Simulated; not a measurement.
# Rh8Ge4, a composed functional: a self-consistent calculation at fixed positions

Program: an electronic-structure code (development build), plane waves with its own PAW datasets. The cell is a known structure type with other elements put in, then strained and with its atoms displaced. It was generated, and needn't be a real material.

## Input

Lengths are in Å, energies in eV and positions fractional. Keys for the starting density, mixing and convergence are left out.

```yaml
crystal:
  lattice:
    - [6.044933, -0.038163, -0.037021]
    - [-0.028024, 4.420132, 0.000161]
    - [-0.050819, 0.000302, 8.175405]
  atoms:
    - { symbol: Rh, position: [0.188646, 0.257638, 0.585174] }
    - { symbol: Rh, position: [0.351608, 0.770184, 0.06738] }
    - { symbol: Rh, position: [0.670069, 0.271445, 0.926888] }
    - { symbol: Rh, position: [0.833754, 0.724678, 0.409691] }
    - { symbol: Rh, position: [0.00722, 0.251625, 0.195984] }
    - { symbol: Rh, position: [0.474172, 0.769237, 0.703161] }
    - { symbol: Rh, position: [0.529224, 0.226406, 0.303493] }
    - { symbol: Rh, position: [0.97042, 0.739494, 0.799719] }
    - { symbol: Ge, position: [0.725652, 0.253476, 0.608546] }
    - { symbol: Ge, position: [0.757765, 0.759975, 0.09659] }
    - { symbol: Ge, position: [0.209396, 0.249063, 0.898427] }
    - { symbol: Ge, position: [0.267092, 0.743645, 0.403667] }
kpoints:
  mp_grid: { grid: [3, 4, 3], shift: [0.5, 0.5, 0.5] }
magnetization:
  spin_polarized: false
scf:
  occupations: { method: fermi_dirac }
  lower_state_search: "off"
hamiltonian:
  pseudopotentials: { kind: paw }
  xc: { exchange: r2scan, correlation: pbesol }
basis:
  ecutwfc: 500
```

## Result

- Free energy: -68617.6115 eV per cell, -5718.1343 eV per atom (its zero depends on the PAW datasets)
- Energy extrapolated to zero smearing: -68617.4203 eV per cell
- Valence electrons: 192
- k-points at the start of the run: 18
- Spin: not polarised

Electrons near each atom are the smooth valence density's integral over a sphere (radii in Å: Rh 1.40, Ge 1.40). The spheres may overlap, only waves up to 11 Å⁻¹ are summed, and the values aren't ionic charges.

| Atom | Electrons |
|---|---|
| Rh 1 | 16.05 |
| Rh 2 | 16.04 |
| Rh 3 | 16.07 |
| Rh 4 | 16.02 |
| Rh 5 | 15.92 |
| Rh 6 | 15.93 |
| Rh 7 | 15.91 |
| Rh 8 | 15.95 |
| Ge 9 | 12.76 |
| Ge 10 | 12.95 |
| Ge 11 | 12.82 |
| Ge 12 | 12.77 |

Long-wave Fourier components of the smooth valence density, as its integral over the cell times exp(-iG·r), in electrons:

| h k l | d, Å | Re | Im |
|---|---|---|---|
| 0 0 1 | 8.175 | 2.33 | 1.56 |
| 1 0 0 | 6.044 | -2.30 | 2.91 |
| 1 0 -1 | 4.889 | -5.57 | 3.19 |
| 1 0 1 | 4.832 | 2.71 | 3.28 |
| 0 1 0 | 4.420 | -0.22 | -0.14 |
| 0 0 2 | 4.088 | -0.15 | 1.05 |
| 0 1 -1 | 3.888 | 0.25 | 2.30 |
| 0 1 1 | 3.888 | 3.66 | -1.51 |
| 1 -1 0 | 3.589 | -5.50 | -1.17 |
| 1 1 0 | 3.546 | -5.20 | -4.97 |
| 1 0 -2 | 3.405 | -3.56 | -6.62 |
| 1 0 2 | 3.367 | -2.52 | 0.19 |
| 1 -1 -1 | 3.295 | 0.56 | 2.53 |
| 1 -1 1 | 3.278 | 1.36 | 5.39 |

This state isn't known to be the ground state.
